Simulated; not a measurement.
# La, PBE: a self-consistent calculation at fixed positions

Program: an electronic-structure code (development build), plane waves with its own PAW datasets. The system is an isolated atom, molecule or cluster in a periodic box.

## Input

Lengths are in Å, energies in eV and positions fractional. Keys for the starting density, mixing and convergence are left out.

```yaml
crystal:
  lattice:
    - [6.350333, 0.0, 0.0]
    - [0.0, 5.882097, 0.0]
    - [0.0, 0.0, 7.550825]
  atoms:
    - { symbol: La, position: [0.692565, 0.590728, 0.477959] }
kpoints:
  mp_grid: { grid: [1, 1, 1], shift: [0.0, 0.0, 0.0] }
magnetization:
  spin_polarized: false
scf:
  occupations: { method: fermi_dirac }
  lower_state_search: "off"
hamiltonian:
  pseudopotentials: { kind: paw }
  xc: pbe
basis:
  ecutwfc: 420
```

## Result

- Free energy: -6247.5032 eV per cell, -6247.5032 eV per atom (its zero depends on the PAW datasets)
- Energy extrapolated to zero smearing: -6247.3329 eV per cell
- Valence electrons: 11
- k-points at the start of the run: 1
- Spin: not polarised

Electrons near each atom are the smooth valence density's integral over a sphere (radii in Å: La 1.40). The spheres may overlap, only waves up to 11 Å⁻¹ are summed, and the values aren't ionic charges.

| Atom | Electrons |
|---|---|
| La 1 | 8.02 |

Long-wave Fourier components of the smooth valence density, as its integral over the cell times exp(-iG·r), in electrons:

| h k l | d, Å | Re | Im |
|---|---|---|---|
| 0 0 1 | 7.551 | -8.77 | -1.22 |
| 1 0 0 | 6.350 | -2.82 | 7.48 |
| 0 1 0 | 5.882 | -6.36 | 4.08 |
| 1 0 1 | 4.860 | 3.27 | -6.00 |
| 1 0 -1 | 4.860 | 1.51 | -6.67 |
| 0 1 1 | 4.640 | 5.92 | -2.73 |
| 0 1 -1 | 4.640 | 4.95 | -4.24 |
| 1 1 0 | 4.315 | -1.26 | -5.93 |
| 1 -1 0 | 4.315 | 4.86 | -3.62 |
| 0 0 2 | 3.775 | 5.49 | 1.56 |
| 1 1 1 | 3.747 | 0.38 | 5.32 |
| 1 1 -1 | 3.747 | 1.82 | 5.01 |
| 1 -1 1 | 3.747 | -4.67 | 2.56 |
| 1 -1 -1 | 3.747 | -3.80 | 3.74 |

This state isn't known to be the ground state.
